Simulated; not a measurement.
# B3La3Pt6, r2SCAN: a self-consistent calculation at fixed positions

Program: an electronic-structure code (development build), plane waves with its own PAW datasets. The cell is strained, with displaced atoms. It was generated, and needn't be a real material.

## Input

Lengths are in Å, energies in eV and positions fractional. Keys for the starting density, mixing and convergence are left out.

```yaml
crystal:
  lattice:
    - [5.45372, 0.056743, 0.025435]
    - [-2.677719, 4.765262, 0.021544]
    - [0.036376, 0.056581, 7.951435]
  atoms:
    - { symbol: B, position: [0.503292, 0.01993, 0.512767] }
    - { symbol: B, position: [0.493074, 0.505221, 0.839493] }
    - { symbol: B, position: [0.987261, 0.506269, 0.167897] }
    - { symbol: La, position: [0.51401, 0.025802, 0.999609] }
    - { symbol: La, position: [0.530206, 0.477567, 0.353782] }
    - { symbol: La, position: [0.01643, 0.519322, 0.667737] }
    - { symbol: Pt, position: [0.158661, 0.319627, 0.015804] }
    - { symbol: Pt, position: [0.856843, 0.155163, 0.330189] }
    - { symbol: Pt, position: [0.682291, 0.850516, 0.658954] }
    - { symbol: Pt, position: [0.842167, 0.68674, 0.988136] }
    - { symbol: Pt, position: [0.163042, 0.868612, 0.332894] }
    - { symbol: Pt, position: [0.286859, 0.135126, 0.654956] }
kpoints:
  mp_grid: { grid: [4, 4, 3], shift: [0.5, 0.0, 0.5] }
magnetization:
  spin_polarized: false
scf:
  occupations: { method: fermi_dirac, width: 0.102 }
  lower_state_search: "off"
hamiltonian:
  pseudopotentials: { kind: paw }
  xc: r2scan
basis:
  ecutwfc: 500
```

## Result

- Free energy: -94495.4075 eV per cell, -7874.6173 eV per atom (its zero depends on the PAW datasets)
- Energy extrapolated to zero smearing: -94495.3498 eV per cell
- Valence electrons: 150
- k-points at the start of the run: 24
- Spin: not polarised

Electrons near each atom are the smooth valence density's integral over a sphere (radii in Å: B 1.15, La 1.40, Pt 1.40). The spheres may overlap, only waves up to 11 Å⁻¹ are summed, and the values aren't ionic charges.

| Atom | Electrons |
|---|---|
| B 1 | 3.41 |
| B 2 | 3.06 |
| B 3 | 3.17 |
| La 4 | 8.25 |
| La 5 | 8.32 |
| La 6 | 8.28 |
| Pt 7 | 17.24 |
| Pt 8 | 17.20 |
| Pt 9 | 17.30 |
| Pt 10 | 17.26 |
| Pt 11 | 17.21 |
| Pt 12 | 17.32 |

Long-wave Fourier components of the smooth valence density, as the integral over the cell of the density times exp(-iG·r), in electrons:

| h k l | d, Å | Re | Im |
|---|---|---|---|
| 0 0 1 | 7.951 | -2.39 | -0.82 |
| 0 1 0 | 4.793 | 15.3 | -1.69 |
| 1 0 0 | 4.782 | 14.1 | -0.67 |
| 1 -1 0 | 4.698 | 13.5 | -2.26 |
| 0 1 1 | 4.130 | -25.6 | -0.60 |
| 1 0 1 | 4.125 | 7.96 | -13.1 |
| 0 1 -1 | 4.079 | -14.6 | 0.56 |
| 1 0 -1 | 4.071 | 8.99 | 16.1 |
| 1 -1 1 | 4.046 | 5.48 | 13.4 |
| 1 -1 -1 | 4.043 | 6.64 | -10.9 |
| 0 0 2 | 3.975 | 3.43 | -1.96 |
| 0 1 2 | 3.081 | -12.9 | -2.10 |
| 1 0 2 | 3.080 | -2.75 | 7.80 |
| 0 1 -2 | 3.039 | -10.1 | 0.83 |

This state isn't known to be the ground state.
